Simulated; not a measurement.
# CuCd2P2O8, r2SCAN: a self-consistent calculation at fixed positions

Program: an electronic-structure code (development build), plane waves with its own PAW datasets. The cell is disordered. It was generated, and needn't be a real material.

## Input

Lengths are in Å, energies in eV and positions fractional. Keys for the starting density, mixing and convergence are left out.

```yaml
crystal:
  lattice:
    - [6.568452, 0.395328, -1.252355]
    - [-0.076368, 4.294939, -0.133169]
    - [-0.220957, -0.126264, 6.260381]
  atoms:
    - { symbol: Cu, position: [0.176652, 0.952573, 0.412104] }
    - { symbol: Cd, position: [0.533643, 0.49941, 0.48036] }
    - { symbol: Cd, position: [0.069414, 0.290221, 0.987138] }
    - { symbol: P, position: [0.703429, 0.011749, 0.761087] }
    - { symbol: P, position: [0.787584, 0.791283, 0.144233] }
    - { symbol: O, position: [0.381585, 0.935221, 0.789751] }
    - { symbol: O, position: [0.880124, 0.736454, 0.542705] }
    - { symbol: O, position: [0.435593, 0.479394, 0.063184] }
    - { symbol: O, position: [0.007288, 0.457984, 0.356381] }
    - { symbol: O, position: [0.296116, 0.377238, 0.724642] }
    - { symbol: O, position: [0.115232, 0.771232, 0.789979] }
    - { symbol: O, position: [0.482143, 0.987676, 0.256317] }
    - { symbol: O, position: [0.867496, 0.188221, 0.51311] }
kpoints:
  mp_grid: { grid: [3, 4, 3], shift: [0.0, 0.0, 0.5] }
magnetization:
  spin_polarized: false
scf:
  occupations: { method: cold, width: 0.2876 }
  lower_state_search: "off"
hamiltonian:
  pseudopotentials: { kind: paw }
  xc: r2scan
basis:
  ecutwfc: 500
```

## Result

- Free energy: -29202.0718 eV per cell, -2246.3132 eV per atom (its zero depends on the PAW datasets)
- Energy extrapolated to zero smearing: -29202.0766 eV per cell
- Valence electrons: 117
- k-points at the start of the run: 19
- Spin: not polarised

Electrons near each atom are the smooth valence density's integral over a sphere (radii in Å: Cu 1.40, Cd 1.40, P 1.39, O 0.95). The spheres may overlap, only waves up to 11 Å⁻¹ are summed, and the values aren't ionic charges.

| Atom | Electrons |
|---|---|
| Cu 1 | 17.94 |
| Cd 2 | 18.47 |
| Cd 3 | 18.43 |
| P 4 | 4.11 |
| P 5 | 3.82 |
| O 6 | 5.28 |
| O 7 | 5.33 |
| O 8 | 5.24 |
| O 9 | 5.38 |
| O 10 | 5.26 |
| O 11 | 5.30 |
| O 12 | 5.33 |
| O 13 | 5.34 |

Long-wave Fourier components of the smooth valence density, as the integral over the cell of the density times exp(-iG·r), in electrons:

| h k l | d, Å | Re | Im |
|---|---|---|---|
| 1 0 0 | 6.526 | 7.45 | -20.3 |
| 0 0 1 | 6.103 | -19.8 | -3.12 |
| 1 0 -1 | 5.048 | 9.43 | -6.52 |
| 0 1 0 | 4.289 | -2.49 | -6.10 |
| 1 0 1 | 4.035 | 11.1 | -4.52 |
| 1 1 0 | 3.647 | 8.56 | -17.6 |
| 0 1 -1 | 3.579 | -2.95 | -12.2 |
| 1 -1 0 | 3.525 | 14.0 | -1.75 |
| 0 1 1 | 3.443 | -2.07 | -16.8 |
| 1 1 -1 | 3.374 | -15.9 | 4.05 |
| 2 0 0 | 3.263 | 18.9 | -13.3 |
| 2 0 -1 | 3.185 | 10.2 | 8.13 |
| 1 -1 -1 | 3.172 | -2.13 | 27.6 |
| 0 0 2 | 3.052 | 25.0 | 18.5 |

This state isn't known to be the ground state.
